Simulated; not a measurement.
# Tl4Sr2, r2SCAN: a self-consistent calculation at fixed positions

Program: an electronic-structure code (development build), plane waves with its own PAW datasets. The cell matches entry 1527561 of the Crystallography Open Database, at 0.988 times its volume per atom.

## Input

Lengths are in Å, energies in eV and positions fractional. Keys for the starting density, mixing and convergence are left out.

```yaml
crystal:
  lattice:
    - [2.527166, 4.377178, 0.0]
    - [-2.527166, 4.377178, 0.0]
    - [0.0, 0.0, 8.18515]
  atoms:
    - { symbol: Tl, position: [0.3333, 0.3334, 0.452] }
    - { symbol: Tl, position: [0.6666, 0.6667, 0.952] }
    - { symbol: Tl, position: [0.3333, 0.3334, 0.048] }
    - { symbol: Tl, position: [0.6667, 0.6667, 0.548] }
    - { symbol: Sr, position: [0.0, 0.0, 0.25] }
    - { symbol: Sr, position: [0.0, 0.0, 0.75] }
kpoints:
  mp_grid: { grid: [4, 4, 3], shift: [0.0, 0.0, 0.5] }
magnetization:
  spin_polarized: false
scf:
  occupations: { method: fermi_dirac }
  lower_state_search: "off"
hamiltonian:
  pseudopotentials: { kind: paw }
  xc: r2scan
basis:
  ecutwfc: 500
```

## Result

- Free energy: -52947.2185 eV per cell, -8824.5364 eV per atom (its zero depends on the PAW datasets)
- Energy extrapolated to zero smearing: -52947.2056 eV per cell
- Valence electrons: 72
- k-points at the start of the run: 17
- Spin: not polarised

Electrons near each atom are the smooth valence density's integral over a sphere (radii in Å: Tl 1.40, Sr 1.40). The spheres may overlap, only waves up to 11 Å⁻¹ are summed, and the values aren't ionic charges.

| Atom | Electrons |
|---|---|
| Tl 1 | 11.39 |
| Tl 2 | 11.39 |
| Tl 3 | 11.39 |
| Tl 4 | 11.39 |
| Sr 5 | 8.03 |
| Sr 6 | 8.03 |

Long-wave Fourier components of the smooth valence density, as its integral over the cell times exp(-iG·r), in electrons:

| h k l | d, Å | Re | Im |
|---|---|---|---|
| 0 1 0 | 4.377 | -6.01 | 0.01 |
| 1 0 0 | 4.377 | -6.00 | 0.00 |
| 1 1 0 | 4.377 | -6.00 | 0.00 |
| 0 0 2 | 4.093 | 17.5 | 0.00 |
| 0 1 1 | 3.860 | -9.03 | 0.00 |
| 0 1 -1 | 3.860 | 9.03 | 0.00 |
| 1 0 1 | 3.860 | -9.03 | 0.00 |
| 1 0 -1 | 3.860 | 9.02 | 0.00 |
| 1 1 1 | 3.860 | 9.03 | 0.00 |
| 1 1 -1 | 3.860 | -9.02 | 0.00 |
| 0 1 2 | 2.989 | -20.5 | 0.00 |
| 0 1 -2 | 2.989 | -20.5 | 0.00 |
| 1 0 2 | 2.989 | -20.5 | 0.00 |
| 1 0 -2 | 2.989 | -20.5 | 0.00 |

This state isn't known to be the ground state.
